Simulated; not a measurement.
# Cu2Ti2Fe2O8, PBE +U: a self-consistent calculation at fixed positions

Program: an electronic-structure code (development build), plane waves with its own PAW datasets. The cell is a known structure type with other elements put in, at an estimated volume. It was generated, and needn't be a real material.

## Input

Lengths are in Å, energies in eV and positions fractional. Keys for the starting density, mixing and convergence are left out.

```yaml
crystal:
  lattice:
    - [2.87269712, 4.37184044, 0.0]
    - [2.87269712, -4.37184044, 0.0]
    - [0.0, 0.0, -6.3639147]
  atoms:
    - { symbol: Cu, position: [0.3223, 0.6777, 0.25], spin: 1.0 }
    - { symbol: Cu, position: [0.6777, 0.3223, 0.75], spin: 1.0 }
    - { symbol: Ti, position: [0.0, 0.0, 0.5], spin: 1.0 }
    - { symbol: Ti, position: [0.0, 0.0, 0.0], spin: -1.0 }
    - { symbol: Fe, position: [0.64184, 0.35816, 0.25], spin: -4.0 }
    - { symbol: Fe, position: [0.35816, 0.64184, 0.75], spin: -4.0 }
    - { symbol: O, position: [0.7221, 0.7725, 0.75] }
    - { symbol: O, position: [0.2779, 0.2275, 0.25] }
    - { symbol: O, position: [0.7725, 0.7221, 0.25] }
    - { symbol: O, position: [0.2275, 0.2779, 0.75] }
    - { symbol: O, position: [0.2438, 0.7562, 0.5375] }
    - { symbol: O, position: [0.7562, 0.2438, 0.0375] }
    - { symbol: O, position: [0.7562, 0.2438, 0.4625] }
    - { symbol: O, position: [0.2438, 0.7562, 0.9625] }
kpoints:
  mp_grid: { grid: [4, 4, 3], shift: [0.0, 0.0, 0.5] }
magnetization:
  spin_polarized: true
scf:
  occupations: { method: fermi_dirac }
hamiltonian:
  pseudopotentials: { kind: paw }
  xc: pbe
  hubbard:
    projectors: all-electron-ortho-atomic
    sites:
      - { species: Fe, l: d, u: 2.21, j: 0.68 }
      - { species: Ti, l: d, u: 7.67, j: 0.69 }
basis:
  ecutwfc: 420
```

## Result

- Free energy: -31739.7365 eV per cell, -2267.1240 eV per atom (its zero depends on the PAW datasets)
- Energy extrapolated to zero smearing: -31739.6379 eV per cell
- Valence electrons: 142
- k-points at the start of the run: 17
- Spin: collinear
- Total spin moment of the cell: about -8.0 μB

Electrons near each atom are the smooth valence density's integral over a sphere (radii in Å: Cu 1.40, Ti 1.40, Fe 1.40, O 0.95). The spheres may overlap, only waves up to 11 Å⁻¹ are summed, and the values aren't ionic charges. The spin moments are the program's own, from other spheres that don't overlap.

| Atom | Electrons | Spin moment, μB |
|---|---|---|
| Cu 1 | 18.59 | 0.15 |
| Cu 2 | 18.59 | 0.15 |
| Ti 3 | 10.77 | 0.65 |
| Ti 4 | 10.78 | -0.88 |
| Fe 5 | 18.07 | -2.86 |
| Fe 6 | 18.07 | -2.86 |
| O 7 | 5.77 | -0.11 |
| O 8 | 5.77 | -0.11 |
| O 9 | 5.77 | -0.11 |
| O 10 | 5.77 | -0.11 |
| O 11 | 5.78 | -0.11 |
| O 12 | 5.78 | -0.09 |
| O 13 | 5.78 | -0.11 |
| O 14 | 5.78 | -0.09 |

Long-wave Fourier components of the smooth valence density, as its integral over the cell times exp(-iG·r), in electrons:

| h k l | d, Å | Re | Im |
|---|---|---|---|
| 0 1 0 | 4.802 | -12.7 | 0.00 |
| 1 0 0 | 4.802 | -12.7 | 0.00 |
| 1 -1 0 | 4.372 | -8.91 | 0.00 |
| 0 1 1 | 3.833 | 4.21 | 0.00 |
| 0 1 -1 | 3.833 | -4.19 | 0.00 |
| 1 0 1 | 3.833 | -4.19 | 0.00 |
| 1 0 -1 | 3.833 | 4.21 | 0.00 |
| 1 -1 1 | 3.603 | -5.17 | 0.00 |
| 1 -1 -1 | 3.603 | 5.19 | 0.00 |
| 0 0 2 | 3.182 | -40.2 | 0.00 |
| 1 1 0 | 2.873 | 63.7 | 0.00 |
| 0 1 2 | 2.652 | 38.8 | 0.00 |
| 0 1 -2 | 2.652 | 38.8 | 0.00 |
| 1 0 2 | 2.652 | 38.8 | 0.00 |

This state isn't known to be the ground state.
